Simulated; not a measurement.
# Cr2Sb4, PBE +U with spin-orbit coupling: a self-consistent calculation at fixed positions

Program: an electronic-structure code (development build), plane waves with its own PAW datasets. The cell matches entry 9012573 of the Crystallography Open Database, at 0.996 times its volume per atom.

## Input

Lengths are in Å, energies in eV and positions fractional. Keys for the starting density, mixing and convergence are left out.

```yaml
crystal:
  lattice:
    - [6.01904, 0.0, 0.0]
    - [0.0, 6.864152, 0.0]
    - [0.0, 0.0, 3.266908]
  atoms:
    - { symbol: Cr, position: [0.0, 0.0, 0.0], spin: 3, spin_axis: [1.0, 0.0, 0.0] }
    - { symbol: Cr, position: [0.5, 0.5, 0.5], spin: 3, spin_axis: [1.0, 0.0, 0.0] }
    - { symbol: Sb, position: [0.1764, 0.3638, 0.0] }
    - { symbol: Sb, position: [0.8236, 0.6362, 0.0] }
    - { symbol: Sb, position: [0.6764, 0.1362, 0.5] }
    - { symbol: Sb, position: [0.3236, 0.8638, 0.5] }
kpoints:
  mp_grid: { grid: [3, 3, 6], shift: [0.0, 0.0, 0.0] }
magnetization:
  noncollinear: true
  spin_orbit: true
scf:
  occupations: { method: cold, width: 0.0768 }
hamiltonian:
  pseudopotentials: { kind: paw_fr }
  xc: pbe
  hubbard:
    sites: [{ species: Cr, l: d, u_eff: 3.39 }]
    projectors: all-electron-ortho-atomic
basis:
  ecutwfc: 420
```

## Result

- Free energy: -32698.9214 eV per cell, -5449.8202 eV per atom (its zero depends on the PAW datasets)
- Energy extrapolated to zero smearing: -32698.9208 eV per cell
- Valence electrons: 88
- k-points at the start of the run: 16
- Spin: spinor wavefunctions
- Total spin moment of the cell: about (6.7, 0.0, 0.0) μB

Electrons near each atom are the smooth valence density's integral over a sphere (radii in Å: Cr 1.40, Sb 1.40). The spheres may overlap, only waves up to 11 Å⁻¹ are summed, and the values aren't ionic charges. The spin moments are the program's own, under a smooth weight round each atom that overlaps its neighbours', so an atom can show some of a neighbour's spin and they needn't add up to the total.

| Atom | Electrons | Spin moment (x, y, z), μB |
|---|---|---|
| Cr 1 | 13.31 | 3.21, 0.43, 0.00 |
| Cr 2 | 13.31 | 3.21, -0.43, 0.00 |
| Sb 3 | 13.21 | -0.09, 0.00, 0.00 |
| Sb 4 | 13.21 | -0.09, 0.00, 0.00 |
| Sb 5 | 13.21 | -0.09, 0.00, 0.00 |
| Sb 6 | 13.21 | -0.09, 0.00, 0.00 |

Eigenvalues of the Hubbard occupation matrices (spin and orbital together):

- Cr 1 3d: 0.03 0.03 0.06 0.17 0.23 0.74 0.80 0.96 0.97 0.98
- Cr 2 3d: 0.03 0.03 0.06 0.17 0.23 0.74 0.80 0.96 0.97 0.98

Long-wave Fourier components of the smooth valence density, as its integral over the cell times exp(-iG·r), in electrons:

| h k l | d, Å | Re | Im |
|---|---|---|---|
| 1 1 0 | 4.526 | 9.55 | 0.00 |
| 1 -1 0 | 4.526 | 9.55 | 0.00 |
| 0 2 0 | 3.432 | 14.8 | 0.00 |
| 2 0 0 | 3.010 | -2.59 | 0.00 |
| 1 2 0 | 2.981 | 31.2 | 0.00 |
| 1 -2 0 | 2.981 | -31.2 | 0.00 |
| 0 1 1 | 2.950 | -4.36 | 0.00 |
| 0 1 -1 | 2.950 | -4.36 | 0.00 |
| 1 0 1 | 2.871 | 33.6 | 0.00 |
| 1 0 -1 | 2.871 | 33.6 | 0.00 |
| 2 1 0 | 2.756 | -19.9 | 0.00 |
| 2 -1 0 | 2.756 | 19.9 | 0.00 |
| 1 1 1 | 2.649 | -21.5 | 0.00 |
| 1 1 -1 | 2.649 | -21.5 | 0.00 |

This state isn't known to be the ground state.
